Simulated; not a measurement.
# Zn10Eu2, r2SCAN +U: a self-consistent calculation at fixed positions

Program: an electronic-structure code (development build), plane waves with its own PAW datasets. The cell matches entry 1524047 of the Crystallography Open Database, at 0.972 times its volume per atom.

## Input

Lengths are in Å, energies in eV and positions fractional. Keys for the starting density, mixing and convergence are left out.

```yaml
crystal:
  lattice:
    - [5.38569982, 0.0, 0.0]
    - [-2.69284991, 4.66415274, 0.0]
    - [0.0, 0.0, 8.55055376]
  atoms:
    - { symbol: Zn, position: [0.3333, 0.6667, 0.0] }
    - { symbol: Zn, position: [0.3333, 0.6667, 0.5] }
    - { symbol: Zn, position: [0.6666, 0.3333, 0.0] }
    - { symbol: Zn, position: [0.6666, 0.3333, 0.5] }
    - { symbol: Eu, position: [0.0, 0.0, 0.0] }
    - { symbol: Eu, position: [0.0, 0.0, 0.5] }
    - { symbol: Zn, position: [0.5, 0.0, 0.25] }
    - { symbol: Zn, position: [0.5, 0.0, 0.75] }
    - { symbol: Zn, position: [0.5, 0.5, 0.25] }
    - { symbol: Zn, position: [0.5, 0.5, 0.75] }
    - { symbol: Zn, position: [0.0, 0.5, 0.25] }
    - { symbol: Zn, position: [0.0, 0.5, 0.75] }
kpoints:
  mp_grid: { grid: [4, 4, 2], shift: [0.0, 0.0, 0.5] }
magnetization:
  spin_polarized: true
scf:
  occupations: { method: fermi_dirac }
hamiltonian:
  pseudopotentials: { kind: paw }
  xc: r2scan
  hubbard:
    projectors: all-electron-ortho-atomic
    sites: [{ species: Eu, l: f, u_eff: 2.36 }]
basis:
  ecutwfc: 500
```

## Result

- Free energy: -50820.1273 eV per cell, -4235.0106 eV per atom (its zero depends on the PAW datasets)
- Energy extrapolated to zero smearing: -50820.0260 eV per cell
- Valence electrons: 154
- k-points at the start of the run: 16 (the crystal's symmetry wasn't imposed)
- Spin: collinear
- Total spin moment of the cell: about 0.0 μB

Electrons near each atom are the smooth valence density's integral over a sphere (radii in Å: Zn 1.40, Eu 1.40). The spheres may overlap, only waves up to 11 Å⁻¹ are summed, and the values aren't ionic charges. The spin moments are the program's own, from other spheres that don't overlap.

| Atom | Electrons | Spin moment, μB |
|---|---|---|
| Zn 1 | 11.35 | 0.00 |
| Zn 2 | 11.35 | 0.00 |
| Zn 3 | 11.35 | 0.00 |
| Zn 4 | 11.35 | 0.00 |
| Eu 5 | 14.78 | -6.86 |
| Eu 6 | 14.78 | 6.86 |
| Zn 7 | 11.36 | 0.00 |
| Zn 8 | 11.36 | 0.00 |
| Zn 9 | 11.36 | 0.00 |
| Zn 10 | 11.36 | 0.00 |
| Zn 11 | 11.36 | 0.00 |
| Zn 12 | 11.36 | 0.00 |

Long-wave Fourier components of the smooth valence density, as its integral over the cell times exp(-iG·r), in electrons:

| h k l | d, Å | Re | Im |
|---|---|---|---|
| 1 0 0 | 4.664 | -14.7 | -0.01 |
| 1 -1 0 | 4.664 | -14.7 | -0.01 |
| 0 1 0 | 4.664 | -14.7 | 0.00 |
| 0 0 2 | 4.275 | 5.08 | 0.00 |
| 1 0 2 | 3.152 | 20.3 | -0.01 |
| 1 0 -2 | 3.152 | 20.3 | -0.01 |
| 1 -1 2 | 3.152 | 20.3 | -0.01 |
| 1 -1 -2 | 3.152 | 20.3 | -0.01 |
| 0 1 2 | 3.152 | 20.3 | 0.00 |
| 0 1 -2 | 3.152 | 20.3 | 0.00 |
| 2 -1 0 | 2.693 | 33.3 | 0.02 |
| 1 1 0 | 2.693 | 33.3 | 0.01 |
| 1 -2 0 | 2.693 | 33.3 | 0.01 |
| 2 0 0 | 2.332 | 43.7 | -0.01 |

This state isn't known to be the ground state.
